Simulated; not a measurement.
# NbRhF6, PBE with spin-orbit coupling: a self-consistent calculation at fixed positions

Program: an electronic-structure code (development build), plane waves with its own PAW datasets. The cell is a known structure type with other elements put in, then strained and with its atoms displaced. It was generated, and needn't be a real material.

## Input

Lengths are in Å, energies in eV and positions fractional. Keys for the starting density, mixing and convergence are left out.

```yaml
crystal:
  lattice:
    - [2.610485, 4.522366, -0.000247]
    - [-2.609313, 4.521689, -0.00166]
    - [0.000882, -3.015676, 4.6985]
  atoms:
    - { symbol: Nb, position: [0.476715, 0.474762, 0.479027], spin: 1, spin_axis: [0.49993, 0.86607, -5.0e-05] }
    - { symbol: Rh, position: [0.039455, 0.961415, 0.9654], spin: 1, spin_axis: [0.49993, 0.86607, -5.0e-05] }
    - { symbol: F, position: [0.238153, 0.876701, 0.758586] }
    - { symbol: F, position: [0.625618, 0.215358, 0.772475] }
    - { symbol: F, position: [0.893717, 0.659792, 0.803637] }
    - { symbol: F, position: [0.721328, 0.125148, 0.271641] }
    - { symbol: F, position: [0.367887, 0.763966, 0.251143] }
    - { symbol: F, position: [0.097787, 0.359853, 0.256757] }
kpoints:
  mp_grid: { grid: [4, 4, 4], shift: [0.0, 0.0, 0.5] }
magnetization:
  noncollinear: true
  spin_orbit: true
scf:
  occupations: { method: fermi_dirac, width: 0.0484 }
hamiltonian:
  pseudopotentials: { kind: paw_fr }
  xc: pbe
basis:
  ecutwfc: 420
```

## Result

- Free energy: -15805.1062 eV per cell, -1975.6383 eV per atom (its zero depends on the PAW datasets)
- Energy extrapolated to zero smearing: -15805.0990 eV per cell
- Valence electrons: 72
- k-points at the start of the run: 64
- Spin: spinor wavefunctions
- Total spin moment of the cell: about (1.4, -0.1, -1.4) μB

Electrons near each atom are the smooth valence density's integral over a sphere (radii in Å: Nb 1.40, Rh 1.40, F 0.96). The spheres may overlap, only waves up to 11 Å⁻¹ are summed, and the values aren't ionic charges. The spin moments are the program's own, under a smooth weight round each atom that overlaps its neighbours', so an atom can show some of a neighbour's spin and they needn't add up to the total.

| Atom | Electrons | Spin moment (x, y, z), μB |
|---|---|---|
| Nb 1 | 11.57 | 0.76, -0.03, -0.71 |
| Rh 2 | 17.73 | 0.21, -0.01, -0.21 |
| F 3 | 6.95 | 0.08, -0.01, -0.07 |
| F 4 | 6.71 | 0.07, 0.00, -0.06 |
| F 5 | 6.82 | 0.06, -0.01, -0.05 |
| F 6 | 6.76 | 0.09, 0.00, -0.09 |
| F 7 | 6.75 | 0.08, 0.00, -0.08 |
| F 8 | 6.75 | 0.10, 0.00, -0.09 |

Long-wave Fourier components of the smooth valence density, as its integral over the cell times exp(-iG·r), in electrons:

| h k l | d, Å | Re | Im |
|---|---|---|---|
| 0 0 1 | 4.698 | 6.14 | 1.33 |
| 1 1 -1 | 4.306 | 6.81 | -4.54 |
| 1 0 0 | 4.306 | 4.57 | -4.48 |
| 0 1 0 | 4.303 | 7.31 | 2.23 |
| 0 1 -1 | 3.806 | 25.4 | 0.72 |
| 1 1 0 | 3.805 | 23.9 | 4.41 |
| 1 0 -1 | 3.805 | 24.0 | -5.44 |
| 1 1 -2 | 2.780 | 13.9 | -3.62 |
| 1 0 1 | 2.780 | 13.4 | 3.02 |
| 0 1 1 | 2.778 | 8.59 | 9.22 |
| 2 1 -1 | 2.611 | 1.98 | -5.63 |
| 1 2 -1 | 2.610 | 0.73 | 0.05 |
| 1 -1 0 | 2.610 | -1.46 | -5.10 |
| 0 1 -2 | 2.393 | 0.69 | -0.65 |

This state isn't known to be the ground state.
